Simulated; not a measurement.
# Ga2H2Sr, r2SCAN: a self-consistent calculation at fixed positions

Program: an electronic-structure code (development build), plane waves with its own PAW datasets. The cell is strained, with displaced atoms. It was generated, and needn't be a real material.

## Input

Lengths are in Å, energies in eV and positions fractional. Keys for the starting density, mixing and convergence are left out.

```yaml
crystal:
  lattice:
    - [2.226172, 3.888614, 0.036636]
    - [-2.340066, 3.954371, 0.060336]
    - [-0.025349, 0.059884, 4.708943]
  atoms:
    - { symbol: Ga, position: [0.323085, 0.322744, 0.448907] }
    - { symbol: Ga, position: [0.675174, 0.672018, 0.536263] }
    - { symbol: H, position: [0.324414, 0.345725, 0.098047] }
    - { symbol: H, position: [0.681855, 0.639956, 0.885471] }
    - { symbol: Sr, position: [0.978739, 0.027191, 0.002537] }
kpoints:
  mp_grid: { grid: [5, 5, 4], shift: [0.5, 0.5, 0.0] }
magnetization:
  spin_polarized: false
scf:
  occupations: { method: fermi_dirac }
  lower_state_search: "off"
hamiltonian:
  pseudopotentials: { kind: paw }
  xc: r2scan
basis:
  ecutwfc: 500
```

## Result

- Free energy: -11169.9294 eV per cell, -2233.9859 eV per atom (its zero depends on the PAW datasets)
- Energy extrapolated to zero smearing: -11169.9276 eV per cell
- Valence electrons: 38
- k-points at the start of the run: 51
- Spin: not polarised

Electrons near each atom are the smooth valence density's integral over a sphere (radii in Å: Ga 1.40, H 0.66, Sr 1.40). The spheres may overlap, only waves up to 11 Å⁻¹ are summed, and the values aren't ionic charges.

| Atom | Electrons |
|---|---|
| Ga 1 | 12.16 |
| Ga 2 | 12.16 |
| H 3 | 0.68 |
| H 4 | 0.68 |
| Sr 5 | 7.97 |

Long-wave Fourier components of the smooth valence density, as the integral over the cell of the density times exp(-iG·r), in electrons:

| h k l | d, Å | Re | Im |
|---|---|---|---|
| 0 0 1 | 4.708 | -13.1 | -1.04 |
| 0 1 0 | 3.995 | -4.57 | -1.25 |
| 1 1 0 | 3.919 | -7.01 | -0.52 |
| 1 0 0 | 3.896 | -4.10 | 0.77 |
| 0 1 1 | 3.079 | 6.89 | -0.80 |
| 1 1 1 | 3.050 | 19.3 | 0.76 |
| 0 1 -1 | 3.014 | 17.0 | -1.08 |
| 1 0 1 | 3.007 | 6.73 | 0.69 |
| 1 0 -1 | 2.996 | 17.1 | 0.16 |
| 1 1 -1 | 2.976 | 9.59 | -0.22 |
| 0 0 2 | 2.354 | 16.9 | 1.18 |
| 1 2 0 | 2.296 | 19.2 | 0.03 |
| 1 -1 0 | 2.282 | 19.2 | 0.67 |
| 2 1 0 | 2.240 | 18.8 | 0.69 |

This state isn't known to be the ground state.
